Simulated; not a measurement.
# Th2Sb2, a composed functional: a self-consistent calculation at fixed positions

Program: an electronic-structure code (development build), plane waves with its own PAW datasets. The cell is strained, with displaced atoms. It was generated, and needn't be a real material.

## Input

Lengths are in Å, energies in eV and positions fractional. Keys for the starting density, mixing and convergence are left out.

```yaml
crystal:
  lattice:
    - [-3.261469, 6.237718, 3.088195]
    - [3.185832, -0.070474, 3.153508]
    - [3.150486, 3.080932, -0.035128]
  atoms:
    - { symbol: Th, position: [0.001793, 0.039083, 0.971462] }
    - { symbol: Th, position: [0.487506, 0.487635, 0.012126] }
    - { symbol: Sb, position: [0.25065, 0.748494, 0.50136] }
    - { symbol: Sb, position: [0.756623, 0.24031, 0.479725] }
kpoints:
  mp_grid: { grid: [2, 3, 3], shift: [0, 0, 0] }
magnetization:
  spin_polarized: false
scf:
  occupations: { method: cold, width: 0.0252 }
hamiltonian:
  pseudopotentials: { kind: paw }
  xc: { exchange: pbesol, correlation: pbesol, exx: { coeff: 0.133 } }
basis:
  ecutwfc: 420
```

## Result

The hybrid ran on the mesh above. Its free energy and density were then corrected to a 3×5×5 mesh, by adding the change that a PBEsol run showed between the two meshes.

- Free energy: -39009.3548 eV per cell, -9752.3387 eV per atom (its zero depends on the PAW datasets)
- Valence electrons: 54
- k-points at the start of the run: 10
- Spin: not polarised

Electrons near each atom are the smooth valence density's integral over a sphere (radii in Å: Th 1.40, Sb 1.40). The spheres may overlap, only waves up to 11 Å⁻¹ are summed, and the values aren't ionic charges.

| Atom | Electrons |
|---|---|
| Th 1 | 8.50 |
| Th 2 | 8.48 |
| Sb 3 | 13.43 |
| Sb 4 | 13.38 |

Long-wave Fourier components of the smooth valence density, as its integral over the cell times exp(-iG·r), in electrons:

| h k l | d, Å | Re | Im |
|---|---|---|---|
| 1 0 0 | 7.285 | 0.54 | -0.88 |
| 0 1 0 | 3.833 | 0.40 | -1.87 |
| 0 1 1 | 3.798 | -1.99 | -0.58 |
| 1 0 1 | 3.769 | 0.97 | 0.96 |
| 1 -1 0 | 3.694 | -10.2 | 2.49 |
| 2 0 0 | 3.643 | -10.2 | 1.66 |
| 0 0 1 | 3.639 | -10.1 | -0.69 |
| 1 1 1 | 3.585 | -10.1 | -1.46 |
| 1 -1 -1 | 3.186 | 26.8 | -1.61 |
| 1 1 0 | 3.154 | 26.6 | -0.18 |
| 2 0 1 | 3.116 | 26.2 | 1.21 |
| 2 -1 0 | 2.934 | -1.17 | 0.61 |
| 1 0 -1 | 2.907 | -1.53 | -1.10 |
| 2 1 1 | 2.840 | 0.99 | -0.79 |

This state isn't known to be the ground state.
